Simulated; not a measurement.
# Ba2I2Cl2, HSE06: a self-consistent calculation at fixed positions

Program: an electronic-structure code (development build), plane waves with its own PAW datasets. The cell is a known structure type with other elements put in, at an estimated volume. It was generated, and needn't be a real material.

## Input

Lengths are in Å, energies in eV and positions fractional. Keys for the starting density, mixing and convergence are left out.

```yaml
crystal:
  lattice:
    - [4.980165, 0.0, 0.0]
    - [0.0, 4.980165, 0.0]
    - [0.0, 0.0, 8.519999]
  atoms:
    - { symbol: Ba, position: [0.25, 0.25, 0.1704] }
    - { symbol: Ba, position: [0.75, 0.75, 0.8296] }
    - { symbol: I, position: [0.25, 0.25, 0.6522] }
    - { symbol: I, position: [0.75, 0.75, 0.3478] }
    - { symbol: Cl, position: [0.75, 0.25, 0.0] }
    - { symbol: Cl, position: [0.25, 0.75, 0.0] }
kpoints:
  mp_grid: { grid: [2, 2, 1], shift: [0, 0, 0] }
magnetization:
  spin_polarized: false
scf:
  occupations: { method: gaussian, width: 0.014 }
hamiltonian:
  pseudopotentials: { kind: paw }
  xc: hse06
basis:
  ecutwfc: 420
```

## Result

The hybrid ran on the mesh above. Its free energy and density were then corrected to a 4×4×2 mesh, by adding the change that a PBE run showed between the two meshes.

- Free energy: -29117.3967 eV per cell, -4852.8995 eV per atom (its zero depends on the PAW datasets)
- Valence electrons: 68
- k-points at the start of the run: 3
- Spin: not polarised

Electrons near each atom are the smooth valence density's integral over a sphere (radii in Å: Ba 1.40, I 1.40, Cl 1.28). The spheres may overlap, only waves up to 11 Å⁻¹ are summed, and the values aren't ionic charges.

| Atom | Electrons |
|---|---|
| Ba 1 | 7.37 |
| Ba 2 | 7.37 |
| I 3 | 15.12 |
| I 4 | 15.12 |
| Cl 5 | 6.37 |
| Cl 6 | 6.37 |

Long-wave Fourier components of the smooth valence density, as its integral over the cell times exp(-iG·r), in electrons:

| h k l | d, Å | Re | Im |
|---|---|---|---|
| 0 0 1 | 8.520 | 2.66 | 0.00 |
| 0 1 1 | 4.300 | 11.6 | 0.00 |
| 0 1 -1 | 4.300 | -11.6 | 0.00 |
| 1 0 1 | 4.300 | 11.6 | 0.00 |
| 1 0 -1 | 4.300 | -11.6 | 0.00 |
| 0 0 2 | 4.260 | -4.49 | 0.00 |
| 1 1 0 | 3.522 | -23.1 | 0.00 |
| 1 -1 0 | 3.522 | 23.1 | 0.00 |
| 1 1 1 | 3.255 | 16.6 | 0.00 |
| 1 1 -1 | 3.255 | 16.6 | 0.00 |
| 1 -1 1 | 3.255 | -16.6 | 0.00 |
| 1 -1 -1 | 3.255 | -16.6 | 0.00 |
| 0 1 2 | 3.237 | -27.0 | 0.00 |
| 0 1 -2 | 3.237 | 27.0 | 0.00 |

This state isn't known to be the ground state.
